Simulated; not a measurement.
# NbRu3, r2SCAN: a self-consistent calculation at fixed positions

Program: an electronic-structure code (development build), plane waves with its own PAW datasets. The cell matches entry 2310239 of the Crystallography Open Database, at 1.034 times its volume per atom.

## Input

Lengths are in Å, energies in eV and positions fractional. Keys for the starting density, mixing and convergence are left out.

```yaml
crystal:
  lattice:
    - [3.923582, 0.0, 0.0]
    - [0.0, 3.923582, 0.0]
    - [0.0, 0.0, 3.923582]
  atoms:
    - { symbol: Nb, position: [0.0, 0.0, 0.0] }
    - { symbol: Ru, position: [0.0, 0.5, 0.5] }
    - { symbol: Ru, position: [0.5, 0.0, 0.5] }
    - { symbol: Ru, position: [0.5, 0.5, 0.0] }
kpoints:
  mp_grid: { grid: [5, 5, 5], shift: [0.0, 0.0, 0.0] }
magnetization:
  spin_polarized: false
scf:
  occupations: { method: cold, width: 0.0111 }
  lower_state_search: "off"
hamiltonian:
  pseudopotentials: { kind: paw }
  xc: r2scan
basis:
  ecutwfc: 500
```

## Result

- Free energy: -22236.1984 eV per cell, -5559.0496 eV per atom (its zero depends on the PAW datasets)
- Energy extrapolated to zero smearing: -22236.1983 eV per cell
- Valence electrons: 61
- k-points at the start of the run: 10
- Spin: not polarised

Electrons near each atom are the smooth valence density's integral over a sphere (radii in Å: Nb 1.40, Ru 1.40). The spheres may overlap, only waves up to 11 Å⁻¹ are summed, and the values aren't ionic charges.

| Atom | Electrons |
|---|---|
| Nb 1 | 11.44 |
| Ru 2 | 15.29 |
| Ru 3 | 15.29 |
| Ru 4 | 15.29 |

Long-wave Fourier components of the smooth valence density, as its integral over the cell times exp(-iG·r), in electrons:

| h k l | d, Å | Re | Im |
|---|---|---|---|
| 0 0 1 | 3.924 | -3.13 | 0.00 |
| 0 1 0 | 3.924 | -3.13 | 0.00 |
| 1 0 0 | 3.924 | -3.13 | 0.00 |
| 0 1 1 | 2.774 | -2.81 | 0.00 |
| 0 1 -1 | 2.774 | -2.81 | 0.00 |
| 1 0 1 | 2.774 | -2.81 | 0.00 |
| 1 0 -1 | 2.774 | -2.81 | 0.00 |
| 1 1 0 | 2.774 | -2.81 | 0.00 |
| 1 -1 0 | 2.774 | -2.81 | 0.00 |
| 1 1 1 | 2.265 | 25.4 | 0.00 |
| 1 1 -1 | 2.265 | 25.4 | 0.00 |
| 1 -1 1 | 2.265 | 25.4 | 0.00 |
| 1 -1 -1 | 2.265 | 25.4 | 0.00 |
| 0 0 2 | 1.962 | 20.1 | 0.00 |

This state isn't known to be the ground state.
